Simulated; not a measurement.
# Ba2Cu3Br2O4, PBE: a self-consistent calculation at fixed positions

Program: an electronic-structure code (development build), plane waves with its own PAW datasets. The cell is strained, with displaced atoms. It was generated, and needn't be a real material.

## Input

Lengths are in Å, energies in eV and positions fractional. Keys for the starting density, mixing and convergence are left out.

```yaml
crystal:
  lattice:
    - [0.064361, 5.805631, -0.018294]
    - [5.856458, 0.064361, 0.044993]
    - [2.901289, 2.959034, -7.107551]
  atoms:
    - { symbol: Ba, position: [0.372925, 0.368926, 0.257304] }
    - { symbol: Ba, position: [0.629413, 0.633216, 0.737316] }
    - { symbol: Cu, position: [0.505122, 0.000166, 0.999743] }
    - { symbol: Cu, position: [0.98963, 0.491022, 0.995563] }
    - { symbol: Cu, position: [0.002146, 0.994373, 0.990841] }
    - { symbol: Br, position: [0.747913, 0.248009, 0.490533] }
    - { symbol: Br, position: [0.248769, 0.756873, 0.501701] }
    - { symbol: O, position: [0.2392, 0.23652, 0.009547] }
    - { symbol: O, position: [0.268551, 0.720232, 0.005017] }
    - { symbol: O, position: [0.7531, 0.736253, 0.997612] }
    - { symbol: O, position: [0.7375, 0.233971, 0.998976] }
kpoints:
  mp_grid: { grid: [4, 4, 3], shift: [0.0, 0.5, 0.0] }
magnetization:
  spin_polarized: false
scf:
  occupations: { method: fermi_dirac }
  lower_state_search: "off"
hamiltonian:
  pseudopotentials: { kind: paw }
  xc: pbe
basis:
  ecutwfc: 420
```

## Result

- Free energy: -39615.6754 eV per cell, -3601.4250 eV per atom (its zero depends on the PAW datasets)
- Energy extrapolated to zero smearing: -39615.5983 eV per cell
- Valence electrons: 115
- k-points at the start of the run: 24
- Spin: not polarised

Electrons near each atom are the smooth valence density's integral over a sphere (radii in Å: Ba 1.40, Cu 1.40, Br 1.40, O 0.95). The spheres may overlap, only waves up to 11 Å⁻¹ are summed, and the values aren't ionic charges.

| Atom | Electrons |
|---|---|
| Ba 1 | 7.37 |
| Ba 2 | 7.36 |
| Cu 3 | 18.59 |
| Cu 4 | 18.52 |
| Cu 5 | 18.37 |
| Br 6 | 6.09 |
| Br 7 | 6.09 |
| O 8 | 5.55 |
| O 9 | 5.54 |
| O 10 | 5.58 |
| O 11 | 5.58 |

Long-wave Fourier components of the smooth valence density, as its integral over the cell times exp(-iG·r), in electrons:

| h k l | d, Å | Re | Im |
|---|---|---|---|
| 0 0 1 | 7.120 | 63.6 | 0.82 |
| 0 1 0 | 5.446 | 7.79 | -0.38 |
| 1 0 1 | 5.388 | 7.08 | 2.82 |
| 0 1 1 | 5.385 | 6.33 | 0.01 |
| 1 0 0 | 5.362 | 7.12 | 1.52 |
| 1 1 1 | 4.168 | -14.3 | -0.51 |
| 1 -1 0 | 4.077 | -14.2 | 0.36 |
| 0 1 -1 | 3.717 | 22.9 | -1.04 |
| 1 0 2 | 3.687 | 20.5 | 4.13 |
| 1 0 -1 | 3.662 | 22.4 | -0.13 |
| 0 1 2 | 3.659 | 22.6 | 0.82 |
| 1 1 0 | 3.608 | -8.24 | -0.89 |
| 1 1 2 | 3.587 | -8.33 | 0.49 |
| 1 -1 1 | 3.563 | -8.36 | 1.26 |

This state isn't known to be the ground state.
